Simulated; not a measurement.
# Ru2Bi4, a composed functional: a self-consistent calculation at fixed positions

Program: an electronic-structure code (development build), plane waves with its own PAW datasets. The cell is a known structure type with other elements put in, then strained and with its atoms displaced. It was generated, and needn't be a real material.

## Input

Lengths are in Å, energies in eV and positions fractional. Keys for the starting density, mixing and convergence are left out.

```yaml
crystal:
  lattice:
    - [0.047271, 3.963762, -0.036668]
    - [6.272467, -1.906978, 0.085781]
    - [0.976134, 0.061392, -5.597106]
  atoms:
    - { symbol: Ru, position: [0.262438, 0.48963, 0.665408] }
    - { symbol: Ru, position: [0.76317, 0.540401, 0.359615] }
    - { symbol: Bi, position: [0.410049, 0.786394, 0.292661] }
    - { symbol: Bi, position: [0.674454, 0.172606, 0.703021] }
    - { symbol: Bi, position: [0.133648, 0.315367, 0.150701] }
    - { symbol: Bi, position: [0.827173, 0.689168, 0.81803] }
kpoints:
  mp_grid: { grid: [5, 3, 3], shift: [0.0, 0.5, 0.5] }
magnetization:
  spin_polarized: false
scf:
  occupations: { method: fermi_dirac }
  lower_state_search: "off"
hamiltonian:
  pseudopotentials: { kind: paw }
  xc:
    exchange: { pbe: { weight: 1.0, kappa: 0.583, mu: 0.2219 } }
    correlation: lyp
basis:
  ecutwfc: 420
```

## Result

- Free energy: -61235.4079 eV per cell, -10205.9013 eV per atom (its zero depends on the PAW datasets)
- Energy extrapolated to zero smearing: -61235.3454 eV per cell
- Valence electrons: 92
- k-points at the start of the run: 23
- Spin: not polarised

Electrons near each atom are the smooth valence density's integral over a sphere (radii in Å: Ru 1.40, Bi 1.40). The spheres may overlap, only waves up to 11 Å⁻¹ are summed, and the values aren't ionic charges.

| Atom | Electrons |
|---|---|
| Ru 1 | 15.66 |
| Ru 2 | 15.62 |
| Bi 3 | 13.19 |
| Bi 4 | 12.94 |
| Bi 5 | 12.95 |
| Bi 6 | 13.07 |

Long-wave Fourier components of the smooth valence density, as its integral over the cell times exp(-iG·r), in electrons:

| h k l | d, Å | Re | Im |
|---|---|---|---|
| 0 1 0 | 6.213 | -28.8 | 3.90 |
| 0 0 1 | 5.606 | -10.3 | 2.33 |
| 0 1 1 | 4.542 | 13.2 | -2.39 |
| 0 1 -1 | 3.865 | 2.51 | -3.75 |
| 1 0 0 | 3.798 | -1.60 | 4.78 |
| 1 -1 0 | 3.753 | -2.68 | 8.36 |
| 1 0 1 | 3.247 | 1.20 | -2.07 |
| 1 -1 -1 | 3.165 | 5.50 | 1.72 |
| 0 2 0 | 3.107 | -4.72 | -6.42 |
| 1 -1 1 | 3.075 | 7.13 | 1.20 |
| 1 0 -1 | 3.051 | 13.6 | -3.54 |
| 0 2 1 | 2.924 | 1.83 | 7.80 |
| 1 1 0 | 2.893 | -10.9 | -2.03 |
| 1 -2 0 | 2.834 | -19.8 | -3.05 |

This state isn't known to be the ground state.
